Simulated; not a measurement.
# Er2Ni2Sb2, PBE +U: a self-consistent calculation at fixed positions

Program: an electronic-structure code (development build), plane waves with its own PAW datasets. The cell is strained, with displaced atoms. It was generated, and needn't be a real material.

## Input

Lengths are in Å, energies in eV and positions fractional. Keys for the starting density, mixing and convergence are left out.

```yaml
crystal:
  lattice:
    - [-3.1628, 0.058536, 3.128946]
    - [3.206757, 0.094169, 3.172904]
    - [0.035633, 6.333744, 0.152704]
  atoms:
    - { symbol: Er, position: [0.917518, 0.028639, 0.521675], spin: 3.0 }
    - { symbol: Er, position: [0.506371, 0.577266, 0.025736], spin: -3.0 }
    - { symbol: Ni, position: [0.980111, 0.460113, 0.254605], spin: 2.0 }
    - { symbol: Ni, position: [0.469252, 0.014492, 0.747605], spin: -2.0 }
    - { symbol: Sb, position: [0.048282, 0.991026, 0.976799], spin: 0.0 }
    - { symbol: Sb, position: [0.567169, 0.556974, 0.488398], spin: 0.0 }
kpoints:
  mp_grid: { grid: [4, 4, 3], shift: [0.5, 0.0, 0.0] }
magnetization:
  spin_polarized: true
scf:
  occupations: { method: cold, width: 0.2829 }
hamiltonian:
  pseudopotentials: { kind: paw }
  xc: pbe
  hubbard:
    projectors: all-electron-ortho-atomic
    sites:
      - { species: Er, l: f, u_eff: 6.21 }
      - { species: Ni, l: d, u_eff: 5.46 }
basis:
  ecutwfc: 420
```

## Result

- Free energy: -48818.8578 eV per cell, -8136.4763 eV per atom (its zero depends on the PAW datasets)
- Energy extrapolated to zero smearing: -48818.8588 eV per cell
- Valence electrons: 110
- k-points at the start of the run: 24
- Spin: collinear
- Total spin moment of the cell: about 0.0 μB

Electrons near each atom are the smooth valence density's integral over a sphere (radii in Å: Er 1.40, Ni 1.38, Sb 1.40). The spheres may overlap, only waves up to 11 Å⁻¹ are summed, and the values aren't ionic charges. The spin moments are the program's own, from other spheres that don't overlap.

| Atom | Electrons | Spin moment, μB |
|---|---|---|
| Er 1 | 20.12 | 2.99 |
| Er 2 | 19.96 | -3.00 |
| Ni 3 | 17.94 | 0.00 |
| Ni 4 | 18.05 | 0.00 |
| Sb 5 | 13.35 | 0.00 |
| Sb 6 | 13.42 | 0.00 |

Long-wave Fourier components of the smooth valence density, as its integral over the cell times exp(-iG·r), in electrons:

| h k l | d, Å | Re | Im |
|---|---|---|---|
| 0 0 1 | 6.328 | -0.95 | 0.46 |
| 0 1 0 | 4.508 | 2.93 | 4.42 |
| 1 0 0 | 4.448 | -1.64 | 9.66 |
| 0 1 1 | 3.747 | -10.4 | 43.9 |
| 1 0 1 | 3.685 | -6.31 | -37.6 |
| 0 1 -1 | 3.601 | -9.08 | -28.5 |
| 1 0 -1 | 3.594 | -15.2 | 8.31 |
| 1 -1 0 | 3.184 | 15.3 | 9.93 |
| 0 0 2 | 3.164 | 18.3 | -4.28 |
| 1 1 0 | 3.148 | 15.2 | -17.9 |
| 1 1 1 | 2.874 | -3.86 | -7.68 |
| 1 -1 -1 | 2.857 | -3.77 | -5.77 |
| 1 -1 1 | 2.832 | 7.26 | -4.94 |
| 1 1 -1 | 2.766 | 6.91 | -6.88 |

This state isn't known to be the ground state. An open f shell has many self-consistent states, and a run often ends in a higher one.
